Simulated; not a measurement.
# Mn2As2Tb2, PBE: a self-consistent calculation at fixed positions

Program: an electronic-structure code (development build), plane waves with its own PAW datasets. The cell is a known structure type with other elements put in, at an estimated volume. It was generated, and needn't be a real material.

## Input

Lengths are in Å, energies in eV and positions fractional. Keys for the starting density, mixing and convergence are left out.

```yaml
crystal:
  lattice:
    - [4.693966, 0.0, 0.0]
    - [0.0, 4.693966, 0.0]
    - [0.0, 0.0, 6.803663]
  atoms:
    - { symbol: Mn, position: [0.0, 0.0, 0.0] }
    - { symbol: Mn, position: [0.5, 0.5, 0.0] }
    - { symbol: As, position: [0.0, 0.5, 0.758] }
    - { symbol: As, position: [0.5, 0.0, 0.242] }
    - { symbol: Tb, position: [0.0, 0.0, 0.5] }
    - { symbol: Tb, position: [0.5, 0.5, 0.5] }
kpoints:
  mp_grid: { grid: [4, 4, 3], shift: [0.5, 0.5, 0.5] }
magnetization:
  spin_polarized: false
scf:
  occupations: { method: fermi_dirac }
  lower_state_search: "off"
hamiltonian:
  pseudopotentials: { kind: paw }
  xc: pbe
basis:
  ecutwfc: 420
```

## Result

- Free energy: -37384.9604 eV per cell, -6230.8267 eV per atom (its zero depends on the PAW datasets)
- Energy extrapolated to zero smearing: -37383.9852 eV per cell
- Valence electrons: 98
- k-points at the start of the run: 6
- Spin: not polarised

Electrons near each atom are the smooth valence density's integral over a sphere (radii in Å: Mn 1.40, As 1.40, Tb 1.40). The spheres may overlap, only waves up to 11 Å⁻¹ are summed, and the values aren't ionic charges.

| Atom | Electrons |
|---|---|
| Mn 1 | 13.88 |
| Mn 2 | 13.88 |
| As 3 | 14.08 |
| As 4 | 14.08 |
| Tb 5 | 16.97 |
| Tb 6 | 16.97 |

Long-wave Fourier components of the smooth valence density, as its integral over the cell times exp(-iG·r), in electrons:

| h k l | d, Å | Re | Im |
|---|---|---|---|
| 0 0 1 | 6.804 | -4.67 | 0.00 |
| 0 1 1 | 3.864 | 0.00 | -23.2 |
| 0 1 -1 | 3.864 | 0.00 | 23.2 |
| 1 0 1 | 3.864 | 0.00 | 23.2 |
| 1 0 -1 | 3.864 | 0.00 | -23.2 |
| 0 0 2 | 3.402 | 26.0 | 0.00 |
| 1 1 0 | 3.319 | 25.5 | 0.00 |
| 1 -1 0 | 3.319 | 25.5 | 0.00 |
| 1 1 1 | 2.983 | -3.57 | 0.00 |
| 1 1 -1 | 2.983 | -3.57 | 0.00 |
| 1 -1 1 | 2.983 | -3.57 | 0.00 |
| 1 -1 -1 | 2.983 | -3.57 | 0.00 |
| 0 1 2 | 2.755 | 0.00 | -1.66 |
| 0 1 -2 | 2.755 | 0.00 | 1.66 |

This state isn't known to be the ground state.
